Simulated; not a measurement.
# Co2Sb2S2As, r2SCAN: a self-consistent calculation at fixed positions

Program: an electronic-structure code (development build), plane waves with its own PAW datasets. The cell is a crystal's, with a point defect. It was generated, and needn't be a real material.

## Input

Lengths are in Å, energies in eV and positions fractional. Keys for the starting density, mixing and convergence are left out.

```yaml
crystal:
  lattice:
    - [5.001447, 0.058985, -0.158288]
    - [0.070835, 6.534048, -0.190203]
    - [-0.117197, -0.117268, 3.825961]
  atoms:
    - { symbol: Co, position: [0.304621, 0.963441, 0.958395] }
    - { symbol: Co, position: [0.759296, 0.508942, 0.519105] }
    - { symbol: Sb, position: [0.004076, 0.366113, 0.000439] }
    - { symbol: Sb, position: [0.98625, 0.873803, 0.49211] }
    - { symbol: S, position: [0.417604, 0.63585, 0.006192] }
    - { symbol: S, position: [0.576702, 0.138907, 0.452634] }
    - { symbol: As, position: [0.257747, 0.522168, 0.539362] }
kpoints:
  mp_grid: { grid: [4, 3, 5], shift: [0.5, 0.5, 0.0] }
magnetization:
  spin_polarized: false
scf:
  occupations: { method: fermi_dirac }
  lower_state_search: "off"
hamiltonian:
  pseudopotentials: { kind: paw }
  xc: r2scan
basis:
  ecutwfc: 500
```

## Result

- Free energy: -29933.0703 eV per cell, -4276.1529 eV per atom (its zero depends on the PAW datasets)
- Energy extrapolated to zero smearing: -29932.9910 eV per cell
- Valence electrons: 91
- k-points at the start of the run: 30
- Spin: not polarised

Electrons near each atom are the smooth valence density's integral over a sphere (radii in Å: Co 1.39, Sb 1.40, S 1.32, As 1.40). The spheres may overlap, only waves up to 11 Å⁻¹ are summed, and the values aren't ionic charges.

| Atom | Electrons |
|---|---|
| Co 1 | 16.72 |
| Co 2 | 16.92 |
| Sb 3 | 13.37 |
| Sb 4 | 13.20 |
| S 5 | 5.79 |
| S 6 | 5.24 |
| As 7 | 14.96 |

Long-wave Fourier components of the smooth valence density, as its integral over the cell times exp(-iG·r), in electrons:

| h k l | d, Å | Re | Im |
|---|---|---|---|
| 0 1 0 | 6.524 | -13.3 | 5.85 |
| 1 0 0 | 4.994 | 11.4 | -11.2 |
| 1 1 0 | 4.004 | 1.12 | -13.9 |
| 1 -1 0 | 3.928 | -10.2 | -11.2 |
| 0 0 1 | 3.816 | -11.4 | 6.40 |
| 0 1 -1 | 3.381 | 20.6 | -7.09 |
| 0 2 0 | 3.262 | 32.9 | 14.5 |
| 0 1 1 | 3.212 | 17.4 | -10.2 |
| 1 0 -1 | 3.126 | -8.93 | -17.3 |
| 1 0 1 | 2.946 | -0.01 | -18.3 |
| 1 1 -1 | 2.888 | -13.4 | -24.6 |
| 1 2 0 | 2.756 | -0.36 | 11.2 |
| 1 -1 -1 | 2.755 | -15.9 | 9.24 |
| 1 -1 1 | 2.719 | -13.0 | 5.82 |

This state isn't known to be the ground state.
